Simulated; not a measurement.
# Bi4Rh6S4, a composed functional: a self-consistent calculation at fixed positions

Program: an electronic-structure code (development build), plane waves with its own PAW datasets. The cell is disordered. It was generated, and needn't be a real material.

## Input

Lengths are in Å, energies in eV and positions fractional. Keys for the starting density, mixing and convergence are left out.

```yaml
crystal:
  lattice:
    - [6.211398, 0.847821, -0.901086]
    - [-0.249045, 7.134952, 0.866597]
    - [0.27666, -0.492244, 7.236644]
  atoms:
    - { symbol: Bi, position: [0.35215, 0.173321, 0.215601] }
    - { symbol: Bi, position: [0.444772, 0.531392, 0.406168] }
    - { symbol: Bi, position: [0.524434, 0.278313, 0.76671] }
    - { symbol: Bi, position: [0.807682, 0.137358, 0.455616] }
    - { symbol: Rh, position: [0.978838, 0.518424, 0.467022] }
    - { symbol: Rh, position: [0.693366, 0.815478, 0.218875] }
    - { symbol: Rh, position: [0.449223, 0.912832, 0.55998] }
    - { symbol: Rh, position: [0.111134, 0.526048, 0.024491] }
    - { symbol: Rh, position: [0.931174, 0.105407, 0.995699] }
    - { symbol: Rh, position: [0.047617, 0.829698, 0.719315] }
    - { symbol: S, position: [0.644397, 0.45641, 0.090751] }
    - { symbol: S, position: [0.13007, 0.818617, 0.275477] }
    - { symbol: S, position: [0.689823, 0.713342, 0.856297] }
    - { symbol: S, position: [0.397749, 0.946048, 0.924834] }
kpoints:
  mp_grid: { grid: [3, 3, 3], shift: [0.5, 0.5, 0.5] }
magnetization:
  spin_polarized: false
scf:
  occupations: { method: cold, width: 0.0653 }
  lower_state_search: "off"
hamiltonian:
  pseudopotentials: { kind: paw }
  xc: { exchange: r2scan, correlation: pbesol }
basis:
  ecutwfc: 500
```

## Result

- Free energy: -91865.7683 eV per cell, -6561.8406 eV per atom (its zero depends on the PAW datasets)
- Energy extrapolated to zero smearing: -91865.7688 eV per cell
- Valence electrons: 186
- k-points at the start of the run: 14
- Spin: not polarised

Electrons near each atom are the smooth valence density's integral over a sphere (radii in Å: Bi 1.40, Rh 1.40, S 1.32). The spheres may overlap, only waves up to 11 Å⁻¹ are summed, and the values aren't ionic charges.

| Atom | Electrons |
|---|---|
| Bi 1 | 12.74 |
| Bi 2 | 12.77 |
| Bi 3 | 12.72 |
| Bi 4 | 12.72 |
| Rh 5 | 15.86 |
| Rh 6 | 15.92 |
| Rh 7 | 15.96 |
| Rh 8 | 15.79 |
| Rh 9 | 15.82 |
| Rh 10 | 15.83 |
| S 11 | 5.20 |
| S 12 | 5.15 |
| S 13 | 5.12 |
| S 14 | 5.20 |

Long-wave Fourier components of the smooth valence density, as its integral over the cell times exp(-iG·r), in electrons:

| h k l | d, Å | Re | Im |
|---|---|---|---|
| 0 0 1 | 7.198 | -6.71 | -11.5 |
| 0 1 0 | 7.154 | 8.74 | 9.00 |
| 1 0 0 | 6.268 | 2.57 | 4.89 |
| 0 1 1 | 5.238 | 0.14 | 0.21 |
| 1 0 -1 | 5.031 | 9.99 | -7.63 |
| 1 1 0 | 4.935 | -6.61 | 18.0 |
| 0 1 -1 | 4.925 | 3.73 | -18.9 |
| 1 -1 0 | 4.521 | -10.3 | 1.29 |
| 1 0 1 | 4.472 | 18.5 | 2.35 |
| 1 1 -1 | 4.170 | 5.64 | -14.5 |
| 1 -1 -1 | 4.062 | -2.27 | 16.1 |
| 1 1 1 | 3.977 | -6.37 | 24.6 |
| 1 -1 1 | 3.631 | 38.7 | -7.56 |
| 0 0 2 | 3.599 | 14.7 | -0.22 |

This state isn't known to be the ground state.
